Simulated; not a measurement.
# LaCu2, PBE: a self-consistent calculation at fixed positions

Program: an electronic-structure code (development build), plane waves with its own PAW datasets. The cell is strained, with displaced atoms. It was generated, and needn't be a real material.

## Input

Lengths are in Å, energies in eV and positions fractional. Keys for the starting density, mixing and convergence are left out.

```yaml
crystal:
  lattice:
    - [2.197293, 3.805892, -0.016263]
    - [-2.145805, 3.776165, -0.004648]
    - [-0.010209, -0.010612, 3.851883]
  atoms:
    - { symbol: La, position: [0.020986, 0.982354, 0.960862] }
    - { symbol: Cu, position: [0.327997, 0.366435, 0.501824] }
    - { symbol: Cu, position: [0.634391, 0.698247, 0.528321] }
kpoints:
  mp_grid: { grid: [5, 5, 5], shift: [0.5, 0.5, 0.0] }
magnetization:
  spin_polarized: false
scf:
  occupations: { method: fermi_dirac }
  lower_state_search: "off"
hamiltonian:
  pseudopotentials: { kind: paw }
  xc: pbe
basis:
  ecutwfc: 420
```

## Result

- Free energy: -19500.9490 eV per cell, -6500.3163 eV per atom (its zero depends on the PAW datasets)
- Energy extrapolated to zero smearing: -19500.9125 eV per cell
- Valence electrons: 49
- k-points at the start of the run: 63
- Spin: not polarised

Electrons near each atom are the smooth valence density's integral over a sphere (radii in Å: La 1.40, Cu 1.40). The spheres may overlap, only waves up to 11 Å⁻¹ are summed, and the values aren't ionic charges.

| Atom | Electrons |
|---|---|
| La 1 | 8.22 |
| Cu 2 | 18.57 |
| Cu 3 | 18.58 |

Long-wave Fourier components of the smooth valence density, as its integral over the cell times exp(-iG·r), in electrons:

| h k l | d, Å | Re | Im |
|---|---|---|---|
| 0 0 1 | 3.852 | -26.3 | 4.45 |
| 1 1 0 | 3.791 | -7.77 | 1.02 |
| 1 0 0 | 3.791 | -12.6 | -2.90 |
| 0 1 0 | 3.746 | -10.2 | 3.86 |
| 1 0 -1 | 2.712 | 20.3 | 2.55 |
| 1 1 -1 | 2.709 | 12.7 | -0.77 |
| 1 1 1 | 2.694 | 16.6 | -1.73 |
| 1 0 1 | 2.692 | 17.0 | 0.70 |
| 0 1 1 | 2.688 | 14.4 | -2.37 |
| 0 1 -1 | 2.683 | 18.9 | -2.16 |
| 2 1 0 | 2.197 | 25.8 | 0.50 |
| 1 2 0 | 2.171 | 24.9 | -6.65 |
| 1 -1 0 | 2.171 | 24.6 | 7.14 |
| 0 0 2 | 1.926 | 22.4 | -3.56 |

This state isn't known to be the ground state.
